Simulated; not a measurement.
# DyBr6LiRb2, r2SCAN: a self-consistent calculation at fixed positions

Program: an electronic-structure code (development build), plane waves with its own PAW datasets. The cell is disordered. It was generated, and needn't be a real material.

## Input

Lengths are in Å, energies in eV and positions fractional. Keys for the starting density, mixing and convergence are left out.

```yaml
crystal:
  lattice:
    - [7.279724, -1.079759, 1.473994]
    - [-2.789153, 6.578425, 3.625403]
    - [-1.349102, -0.808362, 6.766459]
  atoms:
    - { symbol: Dy, position: [0.39028, 0.21422, 0.180872] }
    - { symbol: Br, position: [0.307746, 0.547441, 0.758987] }
    - { symbol: Br, position: [0.638982, 0.688859, 0.198262] }
    - { symbol: Li, position: [0.060133, 0.858634, 0.067317] }
    - { symbol: Br, position: [0.050787, 0.092803, 0.624199] }
    - { symbol: Br, position: [0.223479, 0.503606, 0.311661] }
    - { symbol: Br, position: [0.864029, 0.514971, 0.479676] }
    - { symbol: Br, position: [0.942516, 0.672608, 0.783055] }
    - { symbol: Rb, position: [0.880107, 0.18441, 0.142389] }
    - { symbol: Rb, position: [0.521303, 0.015635, 0.755245] }
kpoints:
  mp_grid: { grid: [3, 3, 3], shift: [0.5, 0.5, 0.5] }
magnetization:
  spin_polarized: false
scf:
  occupations: { method: fermi_dirac }
  lower_state_search: standard
hamiltonian:
  pseudopotentials: { kind: paw }
  xc: r2scan
basis:
  ecutwfc: 500
```

## Result

- Free energy: -34138.3309 eV per cell, -3413.8331 eV per atom (its zero depends on the PAW datasets)
- Energy extrapolated to zero smearing: -34138.0538 eV per cell
- Valence electrons: 83
- k-points at the start of the run: 14
- Spin: not polarised

Electrons near each atom are the smooth valence density's integral over a sphere (radii in Å: Dy 1.40, Br 1.40, Li 1.40, Rb 1.40). The spheres may overlap, only waves up to 11 Å⁻¹ are summed, and the values aren't ionic charges.

| Atom | Electrons |
|---|---|
| Dy 1 | 17.68 |
| Br 2 | 6.05 |
| Br 3 | 6.05 |
| Li 4 | 2.36 |
| Br 5 | 6.04 |
| Br 6 | 6.00 |
| Br 7 | 6.04 |
| Br 8 | 6.03 |
| Rb 9 | 7.46 |
| Rb 10 | 7.45 |

Long-wave Fourier components of the smooth valence density, as its integral over the cell times exp(-iG·r), in electrons:

| h k l | d, Å | Re | Im |
|---|---|---|---|
| 1 0 0 | 6.838 | -2.91 | -8.30 |
| 0 1 0 | 6.650 | -2.28 | -12.4 |
| 1 -1 0 | 6.215 | 5.40 | -6.29 |
| 0 0 1 | 6.197 | 5.61 | -10.9 |
| 0 1 1 | 6.116 | -10.1 | -0.87 |
| 1 0 1 | 5.137 | -11.4 | 6.90 |
| 1 -1 -1 | 5.029 | 8.35 | 8.58 |
| 1 1 1 | 4.200 | 1.39 | 12.0 |
| 1 0 -1 | 4.190 | -3.62 | -9.86 |
| 1 1 0 | 4.013 | -14.1 | 9.45 |
| 1 -1 1 | 3.943 | -2.19 | -13.5 |
| 1 -2 -1 | 3.853 | 0.80 | 9.77 |
| 0 1 -1 | 3.764 | 20.8 | -6.68 |
| 2 -1 0 | 3.729 | -3.12 | -0.85 |

This state isn't known to be the ground state.
